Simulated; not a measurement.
# Rb2Co8As6, PBE +U: a self-consistent calculation at fixed positions

Program: an electronic-structure code (development build), plane waves with its own PAW datasets. The cell is a known structure type with other elements put in, then strained and with its atoms displaced. It was generated, and needn't be a real material.

## Input

Lengths are in Å, energies in eV and positions fractional. Keys for the starting density, mixing and convergence are left out.

```yaml
crystal:
  lattice:
    - [8.259238, -0.121906, -0.091112]
    - [-0.060953, 4.024904, -0.059662]
    - [4.016532, -0.209057, 9.633919]
  atoms:
    - { symbol: Rb, position: [0.249082, 0.001439, 0.507462] }
    - { symbol: Rb, position: [0.757419, 0.983547, 0.496121] }
    - { symbol: Co, position: [0.427778, 0.558324, 0.156634], spin: 3.0 }
    - { symbol: Co, position: [0.933183, 0.484229, 0.158174], spin: 3.0 }
    - { symbol: Co, position: [0.17937, 0.969592, 0.152689], spin: -3.0 }
    - { symbol: Co, position: [0.673006, 0.98454, 0.148099], spin: -3.0 }
    - { symbol: Co, position: [0.084819, 0.454312, 0.833142], spin: -3.0 }
    - { symbol: Co, position: [0.577199, 0.507716, 0.827007], spin: -3.0 }
    - { symbol: Co, position: [0.311942, 0.002116, 0.848573], spin: 3.0 }
    - { symbol: Co, position: [0.863519, 0.017914, 0.834312], spin: 3.0 }
    - { symbol: As, position: [0.143468, 0.489587, 0.299678] }
    - { symbol: As, position: [0.593187, 0.478068, 0.279272] }
    - { symbol: As, position: [0.431916, 0.486796, 0.721962] }
    - { symbol: As, position: [0.891061, 0.519393, 0.716034] }
    - { symbol: As, position: [0.998803, 0.038886, 0.99098] }
    - { symbol: As, position: [0.505302, 0.02397, 0.008276] }
kpoints:
  mp_grid: { grid: [3, 5, 2], shift: [0.0, 0.5, 0.5] }
magnetization:
  spin_polarized: true
scf:
  occupations: { method: fermi_dirac }
hamiltonian:
  pseudopotentials: { kind: paw }
  xc: pbe
  hubbard:
    sites: [{ species: Co, l: d, u_eff: 1.21 }]
    projectors: all-electron-ortho-atomic
basis:
  ecutwfc: 420
```

## Result

- Free energy: -76672.5691 eV per cell, -4792.0356 eV per atom (its zero depends on the PAW datasets)
- Energy extrapolated to zero smearing: -76672.3690 eV per cell
- Valence electrons: 244
- k-points at the start of the run: 15
- Spin: collinear

Electrons near each atom are the smooth valence density's integral over a sphere (radii in Å: Rb 1.40, Co 1.39, As 1.40). The spheres may overlap, only waves up to 11 Å⁻¹ are summed, and the values aren't ionic charges. The spin moments are the program's own, from other spheres that don't overlap.

| Atom | Electrons | Spin moment, μB |
|---|---|---|
| Rb 1 | 7.49 | -0.01 |
| Rb 2 | 7.46 | 0.00 |
| Co 3 | 16.94 | -0.47 |
| Co 4 | 16.27 | -1.75 |
| Co 5 | 16.41 | -1.67 |
| Co 6 | 16.66 | -1.23 |
| Co 7 | 16.59 | 1.43 |
| Co 8 | 17.12 | -1.08 |
| Co 9 | 16.50 | 1.34 |
| Co 10 | 16.76 | 1.03 |
| As 11 | 14.15 | -0.01 |
| As 12 | 14.25 | 0.01 |
| As 13 | 14.78 | -0.01 |
| As 14 | 14.26 | -0.01 |
| As 15 | 14.36 | 0.00 |
| As 16 | 14.16 | 0.01 |

Long-wave Fourier components of the smooth valence density, as its integral over the cell times exp(-iG·r), in electrons:

| h k l | d, Å | Re | Im |
|---|---|---|---|
| 0 0 1 | 9.674 | 70.7 | 2.90 |
| 1 0 0 | 7.657 | -0.75 | -3.83 |
| 1 0 1 | 7.529 | -3.44 | 4.84 |
| 1 0 -1 | 5.141 | 4.30 | -7.51 |
| 1 0 2 | 5.026 | 10.9 | 6.93 |
| 0 0 2 | 4.837 | -57.2 | -1.23 |
| 2 0 1 | 4.127 | -7.97 | 10.1 |
| 0 1 0 | 4.022 | -11.6 | -3.40 |
| 2 0 0 | 3.829 | 27.9 | -3.02 |
| 2 0 2 | 3.765 | 10.4 | -0.84 |
| 0 1 -1 | 3.755 | 17.0 | -2.21 |
| 0 1 1 | 3.674 | 32.8 | -3.40 |
| 1 -1 1 | 3.608 | 5.19 | 16.7 |
| 1 -1 0 | 3.585 | 5.87 | 6.93 |

This state isn't known to be the ground state.
